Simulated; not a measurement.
# Ga2P4, PBE: a self-consistent calculation at fixed positions

Program: an electronic-structure code (development build), plane waves with its own PAW datasets. The cell is a known structure type with other elements put in, at an estimated volume. It was generated, and needn't be a real material.

## Input

Lengths are in Å, energies in eV and positions fractional. Keys for the starting density, mixing and convergence are left out.

```yaml
crystal:
  lattice:
    - [5.228827, 0.0, 0.0]
    - [0.0, 6.020371, 0.0]
    - [0.0, 0.0, 2.933698]
  atoms:
    - { symbol: Ga, position: [0.0, 0.0, 0.0] }
    - { symbol: Ga, position: [0.5, 0.5, 0.5] }
    - { symbol: P, position: [0.1617, 0.3727, 0.0] }
    - { symbol: P, position: [0.8383, 0.6273, 0.0] }
    - { symbol: P, position: [0.6617, 0.1273, 0.5] }
    - { symbol: P, position: [0.3383, 0.8727, 0.5] }
kpoints:
  mp_grid: { grid: [4, 3, 6], shift: [0.0, 0.0, 0.5] }
magnetization:
  spin_polarized: false
scf:
  occupations: { method: cold, width: 0.02 }
  lower_state_search: "off"
hamiltonian:
  pseudopotentials: { kind: paw }
  xc: pbe
basis:
  ecutwfc: 420
```

## Result

- Free energy: -10587.4436 eV per cell, -1764.5739 eV per atom (its zero depends on the PAW datasets)
- Energy extrapolated to zero smearing: -10587.4436 eV per cell
- Valence electrons: 46
- k-points at the start of the run: 18
- Spin: not polarised

Electrons near each atom are the smooth valence density's integral over a sphere (radii in Å: Ga 1.40, P 1.39). The spheres may overlap, only waves up to 11 Å⁻¹ are summed, and the values aren't ionic charges.

| Atom | Electrons |
|---|---|
| Ga 1 | 12.54 |
| Ga 2 | 12.54 |
| P 3 | 4.69 |
| P 4 | 4.69 |
| P 5 | 4.69 |
| P 6 | 4.69 |

Long-wave Fourier components of the smooth valence density, as its integral over the cell times exp(-iG·r), in electrons:

| h k l | d, Å | Re | Im |
|---|---|---|---|
| 1 1 0 | 3.948 | 16.6 | 0.00 |
| 1 -1 0 | 3.948 | 16.6 | 0.00 |
| 0 2 0 | 3.010 | 17.9 | 0.00 |
| 0 1 1 | 2.637 | 13.3 | 0.00 |
| 0 1 -1 | 2.637 | 13.3 | 0.00 |
| 2 0 0 | 2.614 | 14.4 | 0.00 |
| 1 2 0 | 2.609 | 4.25 | 0.00 |
| 1 -2 0 | 2.609 | -4.25 | 0.00 |
| 1 0 1 | 2.558 | 18.9 | 0.00 |
| 1 0 -1 | 2.558 | 18.9 | 0.00 |
| 2 1 0 | 2.398 | -2.47 | 0.00 |
| 2 -1 0 | 2.398 | 2.47 | 0.00 |
| 1 1 1 | 2.355 | -2.05 | 0.00 |
| 1 1 -1 | 2.355 | -2.05 | 0.00 |

This state isn't known to be the ground state.
